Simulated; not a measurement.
# Sr2I8Ce2, PBE +U: a self-consistent calculation at fixed positions

Program: an electronic-structure code (development build), plane waves with its own PAW datasets. The cell matches entry 1534541 of the Crystallography Open Database, at 0.966 times its volume per atom.

## Input

Lengths are in Å, energies in eV and positions fractional. Keys for the starting density, mixing and convergence are left out.

```yaml
crystal:
  lattice:
    - [-4.46560895, 7.30557744, 4.16932363]
    - [2.80695674, -7.30557744, 4.16932363]
    - [4.46560895, 7.30557744, -4.16932363]
  atoms:
    - { symbol: Sr, position: [0.13564, 0.75, 0.88564], spin: 0.0 }
    - { symbol: Sr, position: [0.86436, 0.25, 0.11436], spin: 0.0 }
    - { symbol: I, position: [0.73941, 0.37331, 0.5068], spin: 0.0 }
    - { symbol: I, position: [0.13349, 0.12669, 0.8661], spin: 0.0 }
    - { symbol: I, position: [0.26059, 0.62669, 0.4932], spin: 0.0 }
    - { symbol: I, position: [0.86651, 0.87331, 0.1339], spin: 0.0 }
    - { symbol: Ce, position: [0.49963, 0.25, 0.74963], spin: 1.0 }
    - { symbol: Ce, position: [0.50037, 0.75, 0.25037], spin: -1.0 }
    - { symbol: I, position: [0.79752, 0.15137, 0.70683], spin: 0.0 }
    - { symbol: I, position: [0.55546, 0.34863, 0.14615], spin: 0.0 }
    - { symbol: I, position: [0.20248, 0.84863, 0.29317], spin: 0.0 }
    - { symbol: I, position: [0.44454, 0.65137, 0.85385], spin: 0.0 }
kpoints:
  mp_grid: { grid: [3, 4, 3], shift: [0.0, 0.0, 0.0] }
magnetization:
  spin_polarized: true
scf:
  occupations: { method: fermi_dirac, width: 0.0168 }
hamiltonian:
  pseudopotentials: { kind: paw }
  xc: pbe
  hubbard:
    projectors: all-electron-ortho-atomic
    sites: [{ species: Ce, l: f, u_eff: 2.08 }]
basis:
  ecutwfc: 420
```

## Result

- Free energy: -80359.8270 eV per cell, -6696.6522 eV per atom (its zero depends on the PAW datasets)
- Energy extrapolated to zero smearing: -80359.8270 eV per cell
- Valence electrons: 180
- k-points at the start of the run: 19
- Spin: collinear
- Total spin moment of the cell: about 0.0 μB

Electrons near each atom are the smooth valence density's integral over a sphere (radii in Å: Sr 1.40, I 1.40, Ce 1.40). The spheres may overlap, only waves up to 11 Å⁻¹ are summed, and the values aren't ionic charges. The spin moments are the program's own, from other spheres that don't overlap.

| Atom | Electrons | Spin moment, μB |
|---|---|---|
| Sr 1 | 7.98 | 0.00 |
| Sr 2 | 7.98 | 0.00 |
| I 3 | 15.17 | 0.00 |
| I 4 | 15.17 | 0.00 |
| I 5 | 15.17 | 0.00 |
| I 6 | 15.17 | 0.00 |
| Ce 7 | 9.36 | 1.07 |
| Ce 8 | 9.36 | -1.07 |
| I 9 | 15.15 | 0.00 |
| I 10 | 15.15 | 0.00 |
| I 11 | 15.15 | 0.00 |
| I 12 | 15.15 | 0.00 |

Long-wave Fourier components of the smooth valence density, as its integral over the cell times exp(-iG·r), in electrons:

| h k l | d, Å | Re | Im |
|---|---|---|---|
| 1 -1 1 | 7.306 | 23.5 | 0.00 |
| 0 1 -1 | 7.242 | -10.2 | 0.00 |
| 1 0 0 | 7.242 | -10.2 | 0.00 |
| 0 0 1 | 6.410 | 12.1 | 0.00 |
| 1 -1 0 | 6.410 | -12.1 | 0.00 |
| 0 1 -2 | 4.652 | -1.79 | 0.00 |
| 2 -1 0 | 4.652 | 1.79 | 0.00 |
| 2 -1 1 | 4.206 | 17.8 | 0.00 |
| 1 -2 2 | 4.206 | 17.8 | 0.00 |
| 1 1 -1 | 4.169 | -11.0 | 0.00 |
| 1 0 1 | 4.105 | 5.29 | 0.00 |
| 1 -2 1 | 4.105 | -5.29 | 0.00 |
| 1 -1 2 | 4.022 | -14.9 | 0.00 |
| 2 -2 1 | 4.022 | 14.9 | 0.00 |

This state isn't known to be the ground state. An open f shell has many self-consistent states, and a run often ends in a higher one.
